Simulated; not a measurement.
# FeLiO2, r2SCAN: a self-consistent calculation at fixed positions

Program: an electronic-structure code (development build), plane waves with its own PAW datasets. The cell is a known structure type with other elements put in, at an estimated volume. It was generated, and needn't be a real material.

## Input

Lengths are in Å, energies in eV and positions fractional. Keys for the starting density, mixing and convergence are left out.

```yaml
crystal:
  lattice:
    - [2.98938596, 0.0, 0.0]
    - [-1.49469348, 2.58888817, 0.0]
    - [-1.49469348, 0.86296306, 4.71835009]
  atoms:
    - { symbol: Fe, position: [0.0, 0.0, 0.0] }
    - { symbol: Li, position: [0.5, 0.5, 0.5] }
    - { symbol: O, position: [0.25, 0.75, 0.75] }
    - { symbol: O, position: [0.75, 0.25, 0.25] }
kpoints:
  mp_grid: { grid: [7, 7, 4], shift: [0.5, 0.5, 0.5] }
magnetization:
  spin_polarized: false
scf:
  occupations: { method: fermi_dirac }
  lower_state_search: "off"
hamiltonian:
  pseudopotentials: { kind: paw }
  xc: r2scan
basis:
  ecutwfc: 500
```

## Result

- Free energy: -5828.6818 eV per cell, -1457.1705 eV per atom (its zero depends on the PAW datasets)
- Energy extrapolated to zero smearing: -5828.5890 eV per cell
- Valence electrons: 31
- k-points at the start of the run: 56
- Spin: not polarised

Electrons near each atom are the smooth valence density's integral over a sphere (radii in Å: Fe 1.40, Li 1.40, O 0.95). The spheres may overlap, only waves up to 11 Å⁻¹ are summed, and the values aren't ionic charges.

| Atom | Electrons |
|---|---|
| Fe 1 | 15.73 |
| Li 2 | 3.41 |
| O 3 | 5.63 |
| O 4 | 5.63 |

Long-wave Fourier components of the smooth valence density, as its integral over the cell times exp(-iG·r), in electrons:

| h k l | d, Å | Re | Im |
|---|---|---|---|
| 0 0 1 | 4.718 | 11.2 | 0.00 |
| 0 1 0 | 2.547 | 8.52 | 0.00 |
| 1 0 0 | 2.547 | 8.52 | 0.00 |
| 1 -1 -1 | 2.547 | 8.52 | 0.00 |
| 0 1 1 | 2.431 | 4.00 | 0.00 |
| 1 0 -1 | 2.431 | 4.00 | 0.00 |
| 1 -1 0 | 2.431 | 4.00 | 0.00 |
| 0 0 2 | 2.359 | 4.01 | 0.00 |
| 0 1 -1 | 2.089 | 16.6 | 0.00 |
| 1 0 1 | 2.089 | 16.6 | 0.00 |
| 1 -1 -2 | 2.089 | 16.6 | 0.00 |
| 0 1 2 | 1.911 | 6.61 | 0.00 |
| 1 0 -2 | 1.911 | 6.61 | 0.00 |
| 1 -1 1 | 1.911 | 6.61 | 0.00 |

This state isn't known to be the ground state.
